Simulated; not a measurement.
# Sn2Ti6, a composed functional: a self-consistent calculation at fixed positions

Program: an electronic-structure code (development build), plane waves with its own PAW datasets. The cell is a known structure type with other elements put in, then strained and with its atoms displaced. It was generated, and needn't be a real material.

## Input

Lengths are in Å, energies in eV and positions fractional. Keys for the starting density, mixing and convergence are left out.

```yaml
crystal:
  lattice:
    - [3.062693, 5.442467, -0.115581]
    - [-6.1594, 0.019631, 0.073449]
    - [-0.059115, -0.073287, 4.920375]
  atoms:
    - { symbol: Sn, position: [0.6687, 0.341405, 0.24831] }
    - { symbol: Sn, position: [0.328838, 0.670031, 0.729454] }
    - { symbol: Ti, position: [0.66396, 0.833305, 0.255125] }
    - { symbol: Ti, position: [0.825105, 0.665279, 0.735845] }
    - { symbol: Ti, position: [0.159364, 0.838234, 0.259331] }
    - { symbol: Ti, position: [0.326515, 0.16892, 0.754017] }
    - { symbol: Ti, position: [0.171658, 0.327422, 0.256296] }
    - { symbol: Ti, position: [0.814615, 0.16084, 0.738957] }
kpoints:
  mp_grid: { grid: [4, 4, 4], shift: [0.0, 0.0, 0.0] }
magnetization:
  spin_polarized: false
scf:
  occupations: { method: tetrahedron }
  lower_state_search: "off"
hamiltonian:
  pseudopotentials: { kind: paw }
  xc: { exchange: b88, correlation: lyp }
basis:
  ecutwfc: 420
```

## Result

- Free energy: -27117.4280 eV per cell, -3389.6785 eV per atom (its zero depends on the PAW datasets)
- Valence electrons: 100
- k-points at the start of the run: 36
- Spin: not polarised

Electrons near each atom are the smooth valence density's integral over a sphere (radii in Å: Sn 1.40, Ti 1.40). The spheres may overlap, only waves up to 11 Å⁻¹ are summed, and the values aren't ionic charges.

| Atom | Electrons |
|---|---|
| Sn 1 | 12.41 |
| Sn 2 | 12.41 |
| Ti 3 | 10.74 |
| Ti 4 | 10.73 |
| Ti 5 | 10.73 |
| Ti 6 | 10.73 |
| Ti 7 | 10.72 |
| Ti 8 | 10.72 |

Long-wave Fourier components of the smooth valence density, as its integral over the cell times exp(-iG·r), in electrons:

| h k l | d, Å | Re | Im |
|---|---|---|---|
| 1 0 0 | 5.450 | -2.23 | 0.49 |
| 0 1 0 | 5.377 | -1.02 | 0.16 |
| 1 -1 0 | 5.346 | -0.25 | -1.07 |
| 0 0 1 | 4.918 | -3.93 | -0.13 |
| 1 0 -1 | 3.706 | -2.12 | 1.03 |
| 1 -1 -1 | 3.685 | 3.02 | 0.28 |
| 0 1 1 | 3.641 | -1.63 | -1.63 |
| 0 1 -1 | 3.617 | 2.51 | -2.10 |
| 1 0 1 | 3.599 | 1.19 | -0.54 |
| 1 -1 1 | 3.557 | -1.85 | -2.68 |
| 1 1 0 | 3.139 | 1.99 | -0.03 |
| 2 -1 0 | 3.120 | 2.24 | -2.60 |
| 1 -2 0 | 3.079 | 2.14 | 1.40 |
| 2 0 0 | 2.725 | -30.2 | -1.94 |

This state isn't known to be the ground state.
